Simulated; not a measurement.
# H6Hf2Gd2, r2SCAN +U: a self-consistent calculation at fixed positions

Program: an electronic-structure code (development build), plane waves with its own PAW datasets. The cell is a known structure type with other elements put in, at an estimated volume. It was generated, and needn't be a real material.

## Input

Lengths are in Å, energies in eV and positions fractional. Keys for the starting density, mixing and convergence are left out.

```yaml
crystal:
  lattice:
    - [3.84801577, 0.0, 0.0]
    - [0.0, 3.84801577, 0.0]
    - [0.0, 0.0, 7.69603154]
  atoms:
    - { symbol: H, position: [0.5, 0.0, 0.0] }
    - { symbol: H, position: [0.5, 0.0, 0.5] }
    - { symbol: H, position: [0.0, 0.5, 0.0] }
    - { symbol: H, position: [0.0, 0.5, 0.5] }
    - { symbol: H, position: [0.0, 0.0, 0.25] }
    - { symbol: H, position: [0.0, 0.0, 0.75] }
    - { symbol: Hf, position: [0.0, 0.0, 0.0] }
    - { symbol: Hf, position: [0.0, 0.0, 0.5] }
    - { symbol: Gd, position: [0.5, 0.5, 0.25] }
    - { symbol: Gd, position: [0.5, 0.5, 0.75] }
kpoints:
  mp_grid: { grid: [5, 5, 3], shift: [0.5, 0.5, 0.5] }
magnetization:
  spin_polarized: true
scf:
  occupations: { method: methfessel_paxton, width: 0.1907 }
hamiltonian:
  pseudopotentials: { kind: paw }
  xc: r2scan
  hubbard:
    projectors: all-electron-ortho-atomic
    sites: [{ species: Gd, l: f, u_eff: 3.26 }]
basis:
  ecutwfc: 500
```

## Result

- Free energy: -50256.7079 eV per cell, -5025.6708 eV per atom (its zero depends on the PAW datasets)
- Energy extrapolated to zero smearing: -50256.7067 eV per cell
- Valence electrons: 94
- k-points at the start of the run: 38 (the crystal's symmetry wasn't imposed)
- Spin: collinear
- Total spin moment of the cell: about 15.9 μB

Electrons near each atom are the smooth valence density's integral over a sphere (radii in Å: H 0.66, Hf 1.40, Gd 1.40). The spheres may overlap, only waves up to 11 Å⁻¹ are summed, and the values aren't ionic charges. The spin moments are the program's own, from other spheres that don't overlap.

| Atom | Electrons | Spin moment, μB |
|---|---|---|
| H 1 | 0.72 | -0.01 |
| H 2 | 0.72 | -0.01 |
| H 3 | 0.72 | -0.01 |
| H 4 | 0.72 | -0.01 |
| H 5 | 0.72 | -0.01 |
| H 6 | 0.72 | -0.01 |
| Hf 7 | 24.33 | 0.06 |
| Hf 8 | 24.33 | 0.06 |
| Gd 9 | 15.72 | 7.20 |
| Gd 10 | 15.72 | 7.20 |

Long-wave Fourier components of the smooth valence density, as its integral over the cell times exp(-iG·r), in electrons:

| h k l | d, Å | Re | Im |
|---|---|---|---|
| 0 0 2 | 3.848 | 16.7 | 0.00 |
| 0 1 0 | 3.848 | 16.7 | 0.00 |
| 1 0 0 | 3.848 | 16.7 | 0.00 |
| 0 1 2 | 2.721 | 50.1 | 0.00 |
| 0 1 -2 | 2.721 | 50.1 | 0.00 |
| 1 0 2 | 2.721 | 50.1 | 0.00 |
| 1 0 -2 | 2.721 | 50.1 | 0.00 |
| 1 1 0 | 2.721 | 50.1 | 0.00 |
| 1 -1 0 | 2.721 | 50.1 | 0.00 |
| 1 1 2 | 2.222 | 9.00 | 0.00 |
| 1 1 -2 | 2.222 | 9.00 | 0.00 |
| 1 -1 2 | 2.222 | 9.00 | 0.00 |
| 1 -1 -2 | 2.222 | 9.00 | 0.00 |
| 0 0 4 | 1.924 | 38.1 | 0.00 |

This state isn't known to be the ground state.
